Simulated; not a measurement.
# Ba3In2Cl2O5, a composed functional: a self-consistent calculation at fixed positions

Program: an electronic-structure code (development build), plane waves with its own PAW datasets. The cell is strained, with displaced atoms. It was generated, and needn't be a real material.

## Input

Lengths are in Å, energies in eV and positions fractional. Keys for the starting density, mixing and convergence are left out.

```yaml
crystal:
  lattice:
    - [0.005699, 4.25889, -0.009611]
    - [4.311065, 0.005699, 0.006835]
    - [2.138269, 2.160575, -12.571172]
  atoms:
    - { symbol: Ba, position: [0.473241, 0.503834, 0.998524] }
    - { symbol: Ba, position: [0.335494, 0.386815, 0.32815] }
    - { symbol: Ba, position: [0.666787, 0.649085, 0.657132] }
    - { symbol: In, position: [0.141862, 0.124948, 0.812297] }
    - { symbol: In, position: [0.881066, 0.914309, 0.169878] }
    - { symbol: Cl, position: [0.201196, 0.281858, 0.593576] }
    - { symbol: Cl, position: [0.828633, 0.742357, 0.426897] }
    - { symbol: O, position: [0.572045, 0.035944, 0.810995] }
    - { symbol: O, position: [0.060291, 0.615212, 0.804696] }
    - { symbol: O, position: [0.404391, 0.940886, 0.181121] }
    - { symbol: O, position: [0.878108, 0.428814, 0.198433] }
    - { symbol: O, position: [0.018274, 0.97967, 0.016914] }
kpoints:
  mp_grid: { grid: [4, 4, 2], shift: [0.5, 0.5, 0.5] }
magnetization:
  spin_polarized: false
scf:
  occupations: { method: fermi_dirac }
  lower_state_search: "off"
hamiltonian:
  pseudopotentials: { kind: paw }
  xc: { exchange: { rpbe: 0.88, pbe: 0.12 }, correlation: pbesol }
basis:
  ecutwfc: 420
```

## Result

- Free energy: -34169.2212 eV per cell, -2847.4351 eV per atom (its zero depends on the PAW datasets)
- Energy extrapolated to zero smearing: -34169.2211 eV per cell
- Valence electrons: 100
- k-points at the start of the run: 16
- Spin: not polarised

Electrons near each atom are the smooth valence density's integral over a sphere (radii in Å: Ba 1.40, In 1.40, Cl 1.28, O 0.95). The spheres may overlap, only waves up to 11 Å⁻¹ are summed, and the values aren't ionic charges.

| Atom | Electrons |
|---|---|
| Ba 1 | 7.32 |
| Ba 2 | 7.42 |
| Ba 3 | 7.45 |
| In 4 | 11.74 |
| In 5 | 11.91 |
| Cl 6 | 6.33 |
| Cl 7 | 6.31 |
| O 8 | 5.69 |
| O 9 | 5.62 |
| O 10 | 5.66 |
| O 11 | 5.66 |
| O 12 | 5.66 |

Long-wave Fourier components of the smooth valence density, as its integral over the cell times exp(-iG·r), in electrons:

| h k l | d, Å | Re | Im |
|---|---|---|---|
| 0 0 1 | 12.570 | 13.5 | 0.40 |
| 0 0 2 | 6.285 | -18.8 | -4.29 |
| 0 1 0 | 4.251 | 7.10 | 1.97 |
| 0 1 1 | 4.247 | 18.1 | 0.31 |
| 1 0 1 | 4.202 | 13.4 | -2.20 |
| 1 0 0 | 4.196 | 10.6 | -1.70 |
| 0 0 3 | 4.190 | -15.6 | -3.57 |
| 0 1 -1 | 3.838 | 6.22 | 0.28 |
| 0 1 2 | 3.829 | -0.06 | 0.08 |
| 1 0 2 | 3.804 | 6.06 | -0.67 |
| 1 0 -1 | 3.790 | -4.75 | -0.73 |
| 0 1 -2 | 3.278 | -9.62 | 5.03 |
| 0 1 3 | 3.268 | -11.9 | -6.88 |
| 1 0 3 | 3.257 | -10.1 | -6.93 |

This state isn't known to be the ground state.
